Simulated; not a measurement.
# Al2Ga2S4O2, PBE: a self-consistent calculation at fixed positions

Program: an electronic-structure code (development build), plane waves with its own PAW datasets. The cell is a known structure type with other elements put in, at an estimated volume. It was generated, and needn't be a real material.

## Input

Lengths are in Å, energies in eV and positions fractional. Keys for the starting density, mixing and convergence are left out.

```yaml
crystal:
  lattice:
    - [3.637657, 0.0, 0.0]
    - [0.0, 3.632827, 0.0]
    - [0.0, 0.0, 11.582183]
  atoms:
    - { symbol: Al, position: [0.25, 0.25, 0.0985] }
    - { symbol: Al, position: [0.75, 0.75, 0.9015] }
    - { symbol: Ga, position: [0.25, 0.25, 0.608] }
    - { symbol: Ga, position: [0.75, 0.75, 0.392] }
    - { symbol: S, position: [0.25, 0.25, 0.4077] }
    - { symbol: S, position: [0.75, 0.75, 0.5923] }
    - { symbol: S, position: [0.25, 0.25, 0.796] }
    - { symbol: S, position: [0.75, 0.75, 0.204] }
    - { symbol: O, position: [0.75, 0.25, 0.0] }
    - { symbol: O, position: [0.25, 0.75, 0.0] }
kpoints:
  mp_grid: { grid: [5, 5, 2], shift: [0.5, 0.5, 0.5] }
magnetization:
  spin_polarized: false
scf:
  occupations: { method: fermi_dirac }
  lower_state_search: "off"
hamiltonian:
  pseudopotentials: { kind: paw }
  xc: pbe
total_charge: 2
basis:
  ecutwfc: 420
```

## Result

- Free energy: -13402.4087 eV per cell, -1340.2409 eV per atom (its zero depends on the PAW datasets)
- Energy extrapolated to zero smearing: -13402.2544 eV per cell
- Valence electrons: 66
- k-points at the start of the run: 9
- Spin: not polarised

Electrons near each atom are the smooth valence density's integral over a sphere (radii in Å: Al 1.40, Ga 1.40, S 1.32, O 0.95). The spheres may overlap, only waves up to 11 Å⁻¹ are summed, and the values aren't ionic charges.

| Atom | Electrons |
|---|---|
| Al 1 | 1.77 |
| Al 2 | 1.77 |
| Ga 3 | 12.10 |
| Ga 4 | 12.10 |
| S 5 | 5.27 |
| S 6 | 5.27 |
| S 7 | 5.14 |
| S 8 | 5.14 |
| O 9 | 5.54 |
| O 10 | 5.54 |

Long-wave Fourier components of the smooth valence density, as its integral over the cell times exp(-iG·r), in electrons:

| h k l | d, Å | Re | Im |
|---|---|---|---|
| 0 0 1 | 11.582 | -9.69 | 0.00 |
| 0 0 2 | 5.791 | 13.0 | 0.00 |
| 0 0 3 | 3.861 | 14.5 | 0.00 |
| 1 0 1 | 3.470 | 14.1 | 0.00 |
| 1 0 -1 | 3.470 | -14.1 | 0.00 |
| 0 1 1 | 3.466 | 14.1 | 0.00 |
| 0 1 -1 | 3.466 | -14.1 | 0.00 |
| 1 0 2 | 3.080 | -10.7 | 0.00 |
| 1 0 -2 | 3.080 | 10.7 | 0.00 |
| 0 1 2 | 3.077 | -10.7 | 0.00 |
| 0 1 -2 | 3.077 | 10.7 | 0.00 |
| 0 0 4 | 2.896 | -8.93 | 0.00 |
| 1 0 3 | 2.648 | 7.99 | 0.00 |
| 1 0 -3 | 2.648 | -7.99 | 0.00 |

This state isn't known to be the ground state.
